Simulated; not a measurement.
# O2Cs2Co2, PBE +U: a self-consistent calculation at fixed positions

Program: an electronic-structure code (development build), plane waves with its own PAW datasets. The cell is a known structure type with other elements put in, at an estimated volume. It was generated, and needn't be a real material.

## Input

Lengths are in Å, energies in eV and positions fractional. Keys for the starting density, mixing and convergence are left out.

```yaml
crystal:
  lattice:
    - [-4.988768, 0.0, 0.0]
    - [0.0, 0.0, 5.786225]
    - [0.0, 5.021137, 2.893113]
  atoms:
    - { symbol: O, position: [0.75, 0.1337, 0.7342] }
    - { symbol: O, position: [0.25, 0.8679, 0.2658] }
    - { symbol: Cs, position: [0.75, 0.6725, 0.655] }
    - { symbol: Cs, position: [0.25, 0.3275, 0.345] }
    - { symbol: Co, position: [0.0, 0.0062, 0.0], spin: 3, spin_axis: [1.0, 0.0, 0.0] }
    - { symbol: Co, position: [0.5, 0.0062, 0.0], spin: 3, spin_axis: [-0.5, 0.86602, 0.0] }
kpoints:
  mp_grid: { grid: [4, 4, 4], shift: [0.0, 0.0, 0.0] }
magnetization:
  noncollinear: true
  spin_orbit: false
scf:
  occupations: { method: fermi_dirac }
hamiltonian:
  pseudopotentials: { kind: paw }
  xc: pbe
  hubbard:
    projectors: all-electron-ortho-atomic
    sites: [{ species: Co, l: d, u: 6.99, j: 0.72 }]
total_charge: 1
basis:
  ecutwfc: 420
```

## Result

- Free energy: -22731.5902 eV per cell, -3788.5984 eV per atom (its zero depends on the PAW datasets)
- Energy extrapolated to zero smearing: -22731.5557 eV per cell
- Valence electrons: 63
- k-points at the start of the run: 40
- Spin: spinor wavefunctions
- Total spin moment of the cell: about (0.0, 0.0, 0.0) μB

Electrons near each atom are the smooth valence density's integral over a sphere (radii in Å: O 0.95, Cs 1.40, Co 1.39). The spheres may overlap, only waves up to 11 Å⁻¹ are summed, and the values aren't ionic charges. The spin moments are the program's own, under a smooth weight round each atom that overlaps its neighbours', so an atom can show some of a neighbour's spin and they needn't add up to the total.

| Atom | Electrons | Spin moment (x, y, z), μB |
|---|---|---|
| O 1 | 5.66 | 0.00, 0.00, 0.00 |
| O 2 | 5.66 | 0.00, 0.00, 0.00 |
| Cs 3 | 6.67 | 0.00, 0.00, 0.00 |
| Cs 4 | 6.67 | 0.00, 0.00, 0.00 |
| Co 5 | 16.91 | 1.78, -1.02, 0.00 |
| Co 6 | 16.91 | -1.78, 1.03, 0.00 |

Eigenvalues of the Hubbard occupation matrices (spin and orbital together):

- Co 5 3d: 0.02 0.06 0.58 0.85 0.96 0.98 0.99 0.99 1.00 1.00
- Co 6 3d: 0.02 0.06 0.58 0.85 0.96 0.98 0.99 0.99 1.00 1.00

Long-wave Fourier components of the smooth valence density, as its integral over the cell times exp(-iG·r), in electrons:

| h k l | d, Å | Re | Im |
|---|---|---|---|
| 0 0 1 | 5.021 | 22.1 | 0.00 |
| 0 1 1 | 5.013 | 31.8 | -1.20 |
| 0 1 0 | 5.013 | 31.8 | -1.20 |
| 1 0 1 | 3.539 | -16.6 | 0.00 |
| 1 0 -1 | 3.539 | 16.6 | 0.00 |
| 1 1 0 | 3.536 | 0.29 | -0.03 |
| 1 1 1 | 3.536 | -0.29 | 0.03 |
| 1 -1 0 | 3.536 | -0.29 | -0.03 |
| 1 -1 -1 | 3.536 | 0.29 | 0.03 |
| 0 1 2 | 2.897 | 23.0 | -0.92 |
| 0 1 -1 | 2.897 | 23.0 | -0.92 |
| 0 2 1 | 2.893 | 38.6 | -1.99 |
| 0 0 2 | 2.511 | 13.7 | 0.00 |
| 0 2 2 | 2.507 | 19.6 | -1.75 |

This state isn't known to be the ground state.
